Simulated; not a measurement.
# Cu2Si2Sr, PBE +U: a self-consistent calculation at fixed positions

Program: an electronic-structure code (development build), plane waves with its own PAW datasets. The cell is a slab in vacuum. It was generated, and needn't be a real material.

## Input

Lengths are in Å, energies in eV and positions fractional. Keys for the starting density, mixing and convergence are left out.

```yaml
crystal:
  lattice:
    - [5.920312, 0.0, 0.0]
    - [-1.567627, 4.005211, 0.0]
    - [0.0, 0.0, 20.37838101]
  atoms:
    - { symbol: Cu, position: [0.68526, 0.357965, 0.5086973] }
    - { symbol: Cu, position: [0.526726, 0.777759, 0.4171087] }
    - { symbol: Si, position: [0.447461, 0.722763, 0.53903183] }
    - { symbol: Si, position: [0.040406, 0.505001, 0.5828913] }
    - { symbol: Sr, position: [0.09173, 0.038478, 0.46445486] }
kpoints:
  mp_grid: { grid: [3, 5, 1], shift: [0.5, 0.5, 0.0] }
magnetization:
  spin_polarized: false
scf:
  occupations: { method: fermi_dirac, width: 0.0353 }
  lower_state_search: "off"
hamiltonian:
  pseudopotentials: { kind: paw }
  xc: pbe
  hubbard: { projectors: atomic, sites: [{ species: Cu, l: d, u_eff: 5.04 }] }
efield:
  axis: 3
  dipole_correction: true
  amplitude: 0.291
basis:
  ecutwfc: 420
```

## Result

- Free energy: -18062.6226 eV per cell, -3612.5245 eV per atom (its zero depends on the PAW datasets)
- Energy extrapolated to zero smearing: -18062.6143 eV per cell
- Valence electrons: 56
- k-points at the start of the run: 8
- Spin: not polarised

Electrons near each atom are the smooth valence density's integral over a sphere (radii in Å: Cu 1.40, Si 1.40, Sr 1.40). The spheres may overlap, only waves up to 11 Å⁻¹ are summed, and the values aren't ionic charges.

| Atom | Electrons |
|---|---|
| Cu 1 | 18.42 |
| Cu 2 | 18.23 |
| Si 3 | 3.12 |
| Si 4 | 2.96 |
| Sr 5 | 8.02 |

Eigenvalues of the Hubbard occupation matrices (for one spin):

- Cu 1 3d: 0.98 0.99 0.99 0.99 0.99
- Cu 2 3d: 0.99 1.00 1.00 1.00 1.00

Long-wave Fourier components of the smooth valence density, as its integral over the cell times exp(-iG·r), in electrons:

| h k l | d, Å | Re | Im |
|---|---|---|---|
| 0 0 1 | 20.378 | -51.9 | -7.64 |
| 0 0 2 | 10.189 | 41.0 | 13.1 |
| 0 0 3 | 6.793 | -26.7 | -14.9 |
| 1 0 0 | 5.513 | -17.9 | 13.3 |
| 1 0 1 | 5.322 | 16.2 | -5.55 |
| 1 0 -1 | 5.322 | 15.6 | -20.6 |
| 0 0 4 | 5.095 | 13.3 | 12.5 |
| 1 0 2 | 4.849 | -10.8 | 0.20 |
| 1 0 -2 | 4.849 | -10.6 | 24.7 |
| 1 0 3 | 4.281 | 2.87 | 1.01 |
| 1 0 -3 | 4.281 | 4.54 | -24.3 |
| 0 0 5 | 4.076 | -3.66 | -6.67 |
| 1 -1 0 | 4.009 | -4.15 | 2.15 |
| 0 1 0 | 4.005 | -3.77 | 3.81 |

This state isn't known to be the ground state.
